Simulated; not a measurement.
# EuPtGe3, LDA with spin-orbit coupling: a self-consistent calculation at fixed positions

Program: an electronic-structure code (development build), plane waves with its own PAW datasets. The cell matches entry 8102937 of the Crystallography Open Database, at 1.005 times its volume per atom.

## Input

Lengths are in Å, energies in eV and positions fractional. Keys for the starting density, mixing and convergence are left out.

```yaml
crystal:
  lattice:
    - [0.0, 4.470936, 0.0]
    - [4.470936, 0.0, 0.0]
    - [2.235468, 2.235468, -5.039858]
  atoms:
    - { symbol: Eu, position: [0.0, 0.0, 0.0], spin: 7, spin_axis: [0.37575, 0.37575, -0.84713] }
    - { symbol: Pt, position: [0.64751, 0.64751, 0.70498] }
    - { symbol: Ge, position: [0.4045, 0.4045, 0.191] }
    - { symbol: Ge, position: [0.75688, 0.25688, 0.48624] }
    - { symbol: Ge, position: [0.25688, 0.75688, 0.48624] }
kpoints:
  mp_grid: { grid: [5, 5, 4], shift: [0.5, 0.5, 0.0] }
magnetization:
  noncollinear: true
  spin_orbit: true
scf:
  occupations: { method: methfessel_paxton, width: 0.0169 }
hamiltonian:
  pseudopotentials: { kind: paw_fr }
  xc: lda
basis:
  ecutwfc: 420
```

## Result

- Free energy: -33503.8081 eV per cell, -6700.7616 eV per atom (its zero depends on the PAW datasets)
- Energy extrapolated to zero smearing: -33503.8082 eV per cell
- Valence electrons: 77
- k-points at the start of the run: 55
- Spin: spinor wavefunctions
- Total spin moment of the cell: about (-0.7, -0.7, -6.6) μB

Electrons near each atom are the smooth valence density's integral over a sphere (radii in Å: Eu 1.40, Pt 1.40, Ge 1.40). The spheres may overlap, only waves up to 11 Å⁻¹ are summed, and the values aren't ionic charges. The spin moments are the program's own, under a smooth weight round each atom that overlaps its neighbours', so an atom can show some of a neighbour's spin and they needn't add up to the total.

| Atom | Electrons | Spin moment (x, y, z), μB |
|---|---|---|
| Eu 1 | 14.70 | -0.64, -0.64, -6.23 |
| Pt 2 | 17.20 | 0.00, 0.00, 0.02 |
| Ge 3 | 13.14 | 0.00, 0.00, 0.01 |
| Ge 4 | 13.14 | 0.00, 0.00, 0.01 |
| Ge 5 | 13.14 | 0.00, 0.00, 0.01 |

Long-wave Fourier components of the smooth valence density, as its integral over the cell times exp(-iG·r), in electrons:

| h k l | d, Å | Re | Im |
|---|---|---|---|
| 0 0 1 | 5.040 | -10.3 | 1.03 |
| 0 1 0 | 4.087 | -5.33 | 4.53 |
| 0 1 1 | 4.087 | -5.33 | -4.53 |
| 1 0 0 | 4.087 | -5.33 | 4.53 |
| 1 0 1 | 4.087 | -5.33 | -4.53 |
| 1 1 1 | 3.161 | 11.5 | 0.00 |
| 1 -1 0 | 3.161 | 11.5 | 0.00 |
| 0 1 2 | 2.686 | 19.8 | 5.41 |
| 0 1 -1 | 2.686 | 19.8 | -5.41 |
| 1 0 2 | 2.686 | 19.8 | 5.41 |
| 1 0 -1 | 2.686 | 19.8 | -5.41 |
| 1 1 0 | 2.678 | 27.2 | -2.38 |
| 1 1 2 | 2.678 | 27.2 | 2.39 |
| 1 -1 1 | 2.678 | 27.2 | 2.39 |

This state isn't known to be the ground state.
